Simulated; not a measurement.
# Cu2S4SnFe, B3LYP5: a self-consistent calculation at fixed positions

Program: an electronic-structure code (development build), plane waves with its own PAW datasets. The cell is strained, with displaced atoms. It was generated, and needn't be a real material.

## Input

Lengths are in Å, energies in eV and positions fractional. Keys for the starting density, mixing and convergence are left out.

```yaml
crystal:
  lattice:
    - [5.332438, -0.03022, 0.005128]
    - [-0.03022, 5.38552, 0.028287]
    - [0.005128, 0.028287, 5.265916]
  atoms:
    - { symbol: Cu, position: [0.00136, 0.508304, 0.50389] }
    - { symbol: Cu, position: [0.489492, 0.999369, 0.510794] }
    - { symbol: S, position: [0.313037, 0.283163, 0.213173] }
    - { symbol: S, position: [0.224113, 0.725056, 0.732224] }
    - { symbol: S, position: [0.729823, 0.768727, 0.256925] }
    - { symbol: S, position: [0.729551, 0.284339, 0.75584] }
    - { symbol: Sn, position: [0.995681, 0.021994, 0.012106] }
    - { symbol: Fe, position: [0.464279, 0.557055, 0.018647] }
kpoints:
  mp_grid: { grid: [2, 2, 2], shift: [0, 0, 0] }
magnetization:
  spin_polarized: false
scf:
  occupations: { method: fermi_dirac }
hamiltonian:
  pseudopotentials: { kind: paw }
  xc: b3lyp5
basis:
  ecutwfc: 420
```

## Result

The hybrid ran on the mesh above. Its free energy and density were then corrected to a 4×4×4 mesh, by adding the change that a BLYP run showed between the two meshes.

- Free energy: -27395.8861 eV per cell, -3424.4858 eV per atom (its zero depends on the PAW datasets)
- Valence electrons: 92
- k-points at the start of the run: 8
- Spin: not polarised

Electrons near each atom are the smooth valence density's integral over a sphere (radii in Å: Cu 1.40, S 1.32, Sn 1.40, Fe 1.40). The spheres may overlap, only waves up to 11 Å⁻¹ are summed, and the values aren't ionic charges.

| Atom | Electrons |
|---|---|
| Cu 1 | 18.89 |
| Cu 2 | 18.73 |
| S 3 | 5.73 |
| S 4 | 5.69 |
| S 5 | 5.61 |
| S 6 | 5.42 |
| Sn 7 | 12.44 |
| Fe 8 | 16.25 |

Long-wave Fourier components of the smooth valence density, as the integral over the cell of the density times exp(-iG·r), in electrons:

| h k l | d, Å | Re | Im |
|---|---|---|---|
| 0 1 0 | 5.385 | -4.19 | 4.47 |
| 1 0 0 | 5.332 | -4.69 | -3.76 |
| 0 0 1 | 5.266 | -8.68 | -0.79 |
| 1 -1 0 | 3.811 | -11.7 | 5.85 |
| 0 1 1 | 3.785 | -2.11 | 1.01 |
| 1 1 0 | 3.768 | -9.37 | 0.01 |
| 1 0 1 | 3.751 | -3.19 | 0.18 |
| 0 1 -1 | 3.745 | -3.15 | 0.36 |
| 1 0 -1 | 3.743 | -3.42 | -3.71 |
| 1 -1 -1 | 3.096 | 46.1 | 23.0 |
| 1 -1 1 | 3.078 | 50.0 | -4.81 |
| 1 1 1 | 3.077 | 49.2 | 5.01 |
| 1 1 -1 | 3.051 | 47.6 | -8.97 |
| 0 2 0 | 2.692 | 34.9 | -8.70 |

This state isn't known to be the ground state. Spin polarisation was switched off, and a magnetic state may lie much lower.
